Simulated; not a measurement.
# SbPb, a composed functional: a self-consistent calculation at fixed positions

Program: an electronic-structure code (development build), plane waves with its own PAW datasets. The cell is a crystal's, with a point defect. It was generated, and needn't be a real material.

## Input

Lengths are in Å, energies in eV and positions fractional. Keys for the starting density, mixing and convergence are left out.

```yaml
crystal:
  lattice:
    - [1.711821, 2.97867, 0.005058]
    - [-1.710714, 2.978031, 0.008426]
    - [-0.00529, 0.012227, 5.364516]
  atoms:
    - { symbol: Sb, position: [0.322066, 0.2102, 0.215257] }
    - { symbol: Pb, position: [0.737318, 0.566874, 0.737545] }
kpoints:
  mp_grid: { grid: [6, 6, 4], shift: [0.0, 0.5, 0.0] }
magnetization:
  spin_polarized: false
scf:
  occupations: { method: fermi_dirac }
  lower_state_search: "off"
hamiltonian:
  pseudopotentials: { kind: paw }
  xc:
    exchange: { pbe: { weight: 1.0, kappa: 1.106, mu: 0.2273 } }
    correlation: pbe
basis:
  ecutwfc: 420
```

## Result

- Free energy: -18424.1981 eV per cell, -9212.0991 eV per atom (its zero depends on the PAW datasets)
- Energy extrapolated to zero smearing: -18424.1753 eV per cell
- Valence electrons: 29
- k-points at the start of the run: 72
- Spin: not polarised

Electrons near each atom are the smooth valence density's integral over a sphere (radii in Å: Sb 1.40, Pb 1.40). The spheres may overlap, only waves up to 11 Å⁻¹ are summed, and the values aren't ionic charges.

| Atom | Electrons |
|---|---|
| Sb 1 | 12.99 |
| Pb 2 | 12.01 |

Long-wave Fourier components of the smooth valence density, as its integral over the cell times exp(-iG·r), in electrons:

| h k l | d, Å | Re | Im |
|---|---|---|---|
| 0 0 1 | 5.364 | 1.80 | -0.94 |
| 1 1 0 | 2.978 | -11.1 | -5.20 |
| 1 0 0 | 2.968 | -4.41 | -0.54 |
| 0 1 0 | 2.967 | -4.55 | -5.49 |
| 0 0 2 | 2.682 | -13.7 | -4.40 |
| 1 1 1 | 2.609 | 6.01 | 6.14 |
| 0 1 1 | 2.601 | -9.05 | -9.47 |
| 1 1 -1 | 2.599 | -8.95 | -4.51 |
| 1 0 1 | 2.598 | -13.8 | 0.80 |
| 1 0 -1 | 2.596 | 12.4 | -4.81 |
| 0 1 -1 | 2.592 | 10.7 | 5.77 |
| 1 1 2 | 1.998 | 6.43 | 5.52 |
| 0 1 2 | 1.994 | 0.43 | 3.39 |
| 1 0 2 | 1.991 | 1.12 | 1.68 |

This state isn't known to be the ground state.
